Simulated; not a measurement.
# BaTiO3, a composed functional: a self-consistent calculation at fixed positions

Program: an electronic-structure code (development build), plane waves with its own PAW datasets. The cell matches entry 9014668 of the Crystallography Open Database, at 0.981 times its volume per atom.

## Input

Lengths are in Å, energies in eV and positions fractional. Keys for the starting density, mixing and convergence are left out.

```yaml
crystal:
  lattice:
    - [3.97376878, 0.0, 0.0]
    - [0.0, 3.97376878, 0.0]
    - [0.0, 0.0, 3.9970223]
  atoms:
    - { symbol: Ba, position: [0.0, 0.0, 0.0], spin: 0.0 }
    - { symbol: Ti, position: [0.5, 0.5, 0.5021], spin: 1.0 }
    - { symbol: O, position: [0.5, 0.5, 0.9847], spin: 0.0 }
    - { symbol: O, position: [0.5, 0.0, 0.513], spin: 0.0 }
    - { symbol: O, position: [0.0, 0.5, 0.513], spin: 0.0 }
kpoints:
  mp_grid: { grid: [3, 3, 3], shift: [0, 0, 0] }
magnetization:
  spin_polarized: true
scf:
  occupations: { method: fermi_dirac, width: 0.0267 }
hamiltonian:
  pseudopotentials: { kind: paw }
  xc: { preset: r2scan0, exx: 0.059 }
basis:
  ecutwfc: 500
```

## Result

The hybrid ran on the mesh above. Its free energy and density were then corrected to a 5×5×5 mesh, by adding the change that an r2SCAN run showed between the two meshes.

- Free energy: -10183.1409 eV per cell, -2036.6282 eV per atom (its zero depends on the PAW datasets)
- Valence electrons: 40
- k-points at the start of the run: 6
- Spin: collinear, with every site's spin moment under 0.01 μB

Electrons near each atom are the smooth valence density's integral over a sphere (radii in Å: Ba 1.40, Ti 1.40, O 0.95). The spheres may overlap, only waves up to 11 Å⁻¹ are summed, and the values aren't ionic charges.

| Atom | Electrons |
|---|---|
| Ba 1 | 7.45 |
| Ti 2 | 11.71 |
| O 3 | 5.76 |
| O 4 | 5.76 |
| O 5 | 5.76 |

Long-wave Fourier components of the smooth valence density, as its integral over the cell times exp(-iG·r), in electrons:

| h k l | d, Å | Re | Im |
|---|---|---|---|
| 0 0 1 | 3.997 | -8.49 | 1.48 |
| 0 1 0 | 3.974 | -8.50 | 0.00 |
| 1 0 0 | 3.974 | -8.50 | 0.00 |
| 0 1 1 | 2.818 | 5.44 | -0.52 |
| 0 1 -1 | 2.818 | 5.44 | 0.52 |
| 1 0 1 | 2.818 | 5.44 | -0.52 |
| 1 0 -1 | 2.818 | 5.44 | 0.52 |
| 1 1 0 | 2.810 | 5.38 | 0.00 |
| 1 -1 0 | 2.810 | 5.38 | 0.00 |
| 1 1 1 | 2.299 | 7.04 | -0.16 |
| 1 1 -1 | 2.299 | 7.04 | 0.16 |
| 1 -1 1 | 2.299 | 7.04 | -0.16 |
| 1 -1 -1 | 2.299 | 7.04 | 0.16 |
| 0 0 2 | 1.998 | 14.7 | -0.53 |

This state isn't known to be the ground state. A hybrid can settle in a wrong state on a partly filled d or f shell, so these values are doubtful.
